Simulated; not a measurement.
# Ni4Sb12, r2SCAN: a self-consistent calculation at fixed positions

Program: an electronic-structure code (development build), plane waves with its own PAW datasets. The cell is a known structure type with other elements put in, then strained and with its atoms displaced. It was generated, and needn't be a real material.

## Input

Lengths are in Å, energies in eV and positions fractional. Keys for the starting density, mixing and convergence are left out.

```yaml
crystal:
  lattice:
    - [-4.594662, 4.5546, 4.591619]
    - [4.604284, -4.610848, 4.657489]
    - [4.559214, 4.5754, -4.647866]
  atoms:
    - { symbol: Ni, position: [0.480793, 0.483737, 0.495034] }
    - { symbol: Ni, position: [0.002992, 0.991418, 0.482837] }
    - { symbol: Ni, position: [0.521532, 0.005489, 0.002826] }
    - { symbol: Ni, position: [0.986983, 0.514031, 0.997129] }
    - { symbol: Sb, position: [0.46066, 0.157192, 0.33363] }
    - { symbol: Sb, position: [0.817625, 0.137609, 0.664494] }
    - { symbol: Sb, position: [0.544801, 0.878248, 0.661429] }
    - { symbol: Sb, position: [0.166365, 0.845838, 0.361284] }
    - { symbol: Sb, position: [0.373063, 0.508848, 0.183255] }
    - { symbol: Sb, position: [0.68058, 0.834016, 0.206345] }
    - { symbol: Sb, position: [0.650754, 0.482854, 0.858745] }
    - { symbol: Sb, position: [0.313152, 0.191764, 0.859716] }
    - { symbol: Sb, position: [0.198733, 0.366797, 0.535065] }
    - { symbol: Sb, position: [0.133086, 0.644552, 0.777985] }
    - { symbol: Sb, position: [0.873859, 0.700188, 0.557487] }
    - { symbol: Sb, position: [0.853043, 0.333866, 0.194777] }
kpoints:
  mp_grid: { grid: [3, 3, 3], shift: [0.5, 0.0, 0.0] }
magnetization:
  spin_polarized: false
scf:
  occupations: { method: fermi_dirac }
  lower_state_search: "off"
hamiltonian:
  pseudopotentials: { kind: paw }
  xc: r2scan
basis:
  ecutwfc: 500
```

## Result

- Free energy: -101368.1546 eV per cell, -6335.5097 eV per atom (its zero depends on the PAW datasets)
- Energy extrapolated to zero smearing: -101368.0198 eV per cell
- Valence electrons: 252
- k-points at the start of the run: 14
- Spin: not polarised

Electrons near each atom are the smooth valence density's integral over a sphere (radii in Å: Ni 1.38, Sb 1.40). The spheres may overlap, only waves up to 11 Å⁻¹ are summed, and the values aren't ionic charges.

| Atom | Electrons |
|---|---|
| Ni 1 | 18.02 |
| Ni 2 | 18.28 |
| Ni 3 | 17.57 |
| Ni 4 | 17.66 |
| Sb 5 | 13.08 |
| Sb 6 | 13.26 |
| Sb 7 | 13.25 |
| Sb 8 | 13.22 |
| Sb 9 | 13.19 |
| Sb 10 | 13.21 |
| Sb 11 | 13.12 |
| Sb 12 | 13.16 |
| Sb 13 | 13.24 |
| Sb 14 | 13.28 |
| Sb 15 | 13.23 |
| Sb 16 | 13.06 |

Long-wave Fourier components of the smooth valence density, as its integral over the cell times exp(-iG·r), in electrons:

| h k l | d, Å | Re | Im |
|---|---|---|---|
| 0 1 -1 | 6.537 | -16.4 | -4.44 |
| 0 1 0 | 6.516 | -9.57 | -0.76 |
| 1 0 -1 | 6.503 | -13.5 | 2.15 |
| 1 -1 0 | 6.492 | -3.41 | -2.48 |
| 1 0 0 | 6.458 | -10.5 | 1.04 |
| 0 0 1 | 6.442 | -21.2 | 2.40 |
| 1 1 -1 | 4.624 | -45.0 | -5.55 |
| 1 -1 -1 | 4.582 | -54.6 | 0.26 |
| 1 -1 1 | 4.565 | -55.3 | -8.01 |
| 0 2 -1 | 3.785 | -12.9 | -13.9 |
| 1 1 -2 | 3.770 | -16.1 | -6.82 |
| 1 -2 0 | 3.764 | -13.4 | 7.19 |
| 1 -2 1 | 3.764 | -22.7 | 2.51 |
| 2 0 -1 | 3.749 | -20.5 | 2.38 |

This state isn't known to be the ground state.
